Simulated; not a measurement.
# I6YCs2La, PBE: a self-consistent calculation at fixed positions

Program: an electronic-structure code (development build), plane waves with its own PAW datasets. The cell is disordered. It was generated, and needn't be a real material.

## Input

Lengths are in Å, energies in eV and positions fractional. Keys for the starting density, mixing and convergence are left out.

```yaml
crystal:
  lattice:
    - [6.729051, -1.679873, -1.149294]
    - [-2.040222, 7.239505, -1.92518]
    - [-0.185675, -0.462424, 8.991441]
  atoms:
    - { symbol: I, position: [0.115119, 0.336945, 0.655954] }
    - { symbol: I, position: [0.276454, 0.789463, 0.810028] }
    - { symbol: I, position: [0.363458, 0.90237, 0.168589] }
    - { symbol: I, position: [0.875883, 0.65242, 0.037159] }
    - { symbol: I, position: [0.406522, 0.492099, 0.992136] }
    - { symbol: I, position: [0.486386, 0.483511, 0.51368] }
    - { symbol: "Y", position: [0.563304, 0.218108, 0.704589] }
    - { symbol: Cs, position: [0.911409, 0.999198, 0.861688] }
    - { symbol: Cs, position: [0.976322, 0.438688, 0.309144] }
    - { symbol: La, position: [0.756766, 0.844624, 0.375003] }
kpoints:
  mp_grid: { grid: [3, 3, 3], shift: [0.5, 0.0, 0.5] }
magnetization:
  spin_polarized: false
scf:
  occupations: { method: fermi_dirac }
  lower_state_search: "off"
hamiltonian:
  pseudopotentials: { kind: paw }
  xc: pbe
basis:
  ecutwfc: 420
```

## Result

- Free energy: -66520.5570 eV per cell, -6652.0557 eV per atom (its zero depends on the PAW datasets)
- Energy extrapolated to zero smearing: -66520.4182 eV per cell
- Valence electrons: 142
- k-points at the start of the run: 14
- Spin: not polarised

Electrons near each atom are the smooth valence density's integral over a sphere (radii in Å: I 1.40, Y 1.40, Cs 1.40, La 1.40). The spheres may overlap, only waves up to 11 Å⁻¹ are summed, and the values aren't ionic charges.

| Atom | Electrons |
|---|---|
| I 1 | 15.21 |
| I 2 | 15.16 |
| I 3 | 15.15 |
| I 4 | 15.25 |
| I 5 | 15.23 |
| I 6 | 15.16 |
| Y 7 | 8.68 |
| Cs 8 | 6.72 |
| Cs 9 | 6.71 |
| La 10 | 8.16 |

Long-wave Fourier components of the smooth valence density, as its integral over the cell times exp(-iG·r), in electrons:

| h k l | d, Å | Re | Im |
|---|---|---|---|
| 0 0 1 | 8.092 | 12.9 | 13.8 |
| 0 1 -1 | 6.462 | -12.5 | 32.1 |
| 0 1 0 | 6.380 | -23.2 | 16.0 |
| 1 -1 0 | 6.223 | 4.66 | 4.70 |
| 1 0 0 | 5.948 | -13.2 | -18.6 |
| 1 0 -1 | 5.847 | -11.4 | -8.48 |
| 1 -1 1 | 5.032 | -19.3 | -12.5 |
| 1 -1 -1 | 4.840 | -1.47 | -17.4 |
| 0 1 -2 | 4.308 | -20.6 | -2.44 |
| 0 1 1 | 4.236 | 19.6 | 19.5 |
| 1 0 1 | 4.159 | 16.4 | -3.61 |
| 1 0 -2 | 4.057 | -0.98 | 9.02 |
| 0 0 2 | 4.046 | 5.62 | -10.2 |
| 1 1 -1 | 3.924 | 13.7 | -17.7 |

This state isn't known to be the ground state.
